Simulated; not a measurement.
# O10V4Na2, PBE: a self-consistent calculation at fixed positions

Program: an electronic-structure code (development build), plane waves with its own PAW datasets. The cell is strained, with displaced atoms. It was generated, and needn't be a real material.

## Input

Lengths are in Å, energies in eV and positions fractional. Keys for the starting density, mixing and convergence are left out.

```yaml
crystal:
  lattice:
    - [11.10049744, -0.10199238, 0.0366533]
    - [-0.0325406, 3.54109119, 0.00445829]
    - [0.01553507, 0.00592258, 4.77053654]
  atoms:
    - { symbol: O, position: [0.0061355, 0.99644675, 0.97763019] }
    - { symbol: O, position: [0.50418749, 0.50022051, 0.03471384] }
    - { symbol: O, position: [0.31557269, 0.02082774, 0.97220955] }
    - { symbol: O, position: [0.82554102, 0.52377351, 0.02976476] }
    - { symbol: O, position: [0.13563955, 0.97758552, 0.45502034] }
    - { symbol: O, position: [0.64530218, 0.50316948, 0.53107628] }
    - { symbol: V, position: [0.85648722, 0.99201172, 0.09301296] }
    - { symbol: V, position: [0.35010856, 0.49400592, 0.91206364] }
    - { symbol: Na, position: [0.51390424, 0.9776456, 0.35466792] }
    - { symbol: Na, position: [0.01825243, 0.49049557, 0.62823708] }
    - { symbol: V, position: [0.1632178, 0.97758169, 0.12477173] }
    - { symbol: V, position: [0.64999554, 0.50224662, 0.90484266] }
    - { symbol: O, position: [0.87083298, 0.99177814, 0.40241971] }
    - { symbol: O, position: [0.38054727, 0.48717294, 0.58208992] }
    - { symbol: O, position: [0.68012717, 0.9894045, 0.04228625] }
    - { symbol: O, position: [0.18515599, 0.48967314, 0.95962225] }
kpoints:
  mp_grid: { grid: [2, 5, 4], shift: [0.0, 0.5, 0.5] }
magnetization:
  spin_polarized: false
scf:
  occupations: { method: fermi_dirac }
  lower_state_search: "off"
hamiltonian:
  pseudopotentials: { kind: paw }
  xc: pbe
basis:
  ecutwfc: 420
```

## Result

- Free energy: -20306.7754 eV per cell, -1269.1735 eV per atom (its zero depends on the PAW datasets)
- Energy extrapolated to zero smearing: -20306.6812 eV per cell
- Valence electrons: 130
- k-points at the start of the run: 20
- Spin: not polarised

Electrons near each atom are the smooth valence density's integral over a sphere (radii in Å: O 0.95, V 1.40, Na 1.40). The spheres may overlap, only waves up to 11 Å⁻¹ are summed, and the values aren't ionic charges.

| Atom | Electrons |
|---|---|
| O 1 | 5.78 |
| O 2 | 5.83 |
| O 3 | 5.91 |
| O 4 | 5.85 |
| O 5 | 5.76 |
| O 6 | 5.57 |
| V 7 | 15.46 |
| V 8 | 14.86 |
| Na 9 | 8.41 |
| Na 10 | 8.36 |
| V 11 | 14.23 |
| V 12 | 13.72 |
| O 13 | 5.92 |
| O 14 | 5.72 |
| O 15 | 5.77 |
| O 16 | 5.80 |

Long-wave Fourier components of the smooth valence density, as the integral over the cell of the density times exp(-iG·r), in electrons:

| h k l | d, Å | Re | Im |
|---|---|---|---|
| 1 0 0 | 11.099 | -0.32 | -0.91 |
| 2 0 0 | 5.550 | -4.06 | -2.60 |
| 0 0 1 | 4.770 | 35.5 | -3.72 |
| 1 0 1 | 4.393 | 4.41 | -5.79 |
| 1 0 -1 | 4.372 | -6.59 | 5.52 |
| 3 0 0 | 3.700 | -0.50 | 2.48 |
| 2 0 1 | 3.629 | -19.8 | 4.99 |
| 2 0 -1 | 3.606 | -19.1 | 4.34 |
| 0 1 0 | 3.541 | -0.17 | 2.98 |
| 1 -1 0 | 3.391 | 22.7 | -0.93 |
| 1 1 0 | 3.355 | 19.4 | 0.93 |
| 2 -1 0 | 3.010 | -2.66 | 0.43 |
| 2 1 0 | 2.960 | 1.04 | 0.32 |
| 3 0 1 | 2.933 | 6.34 | 39.1 |

This state isn't known to be the ground state.
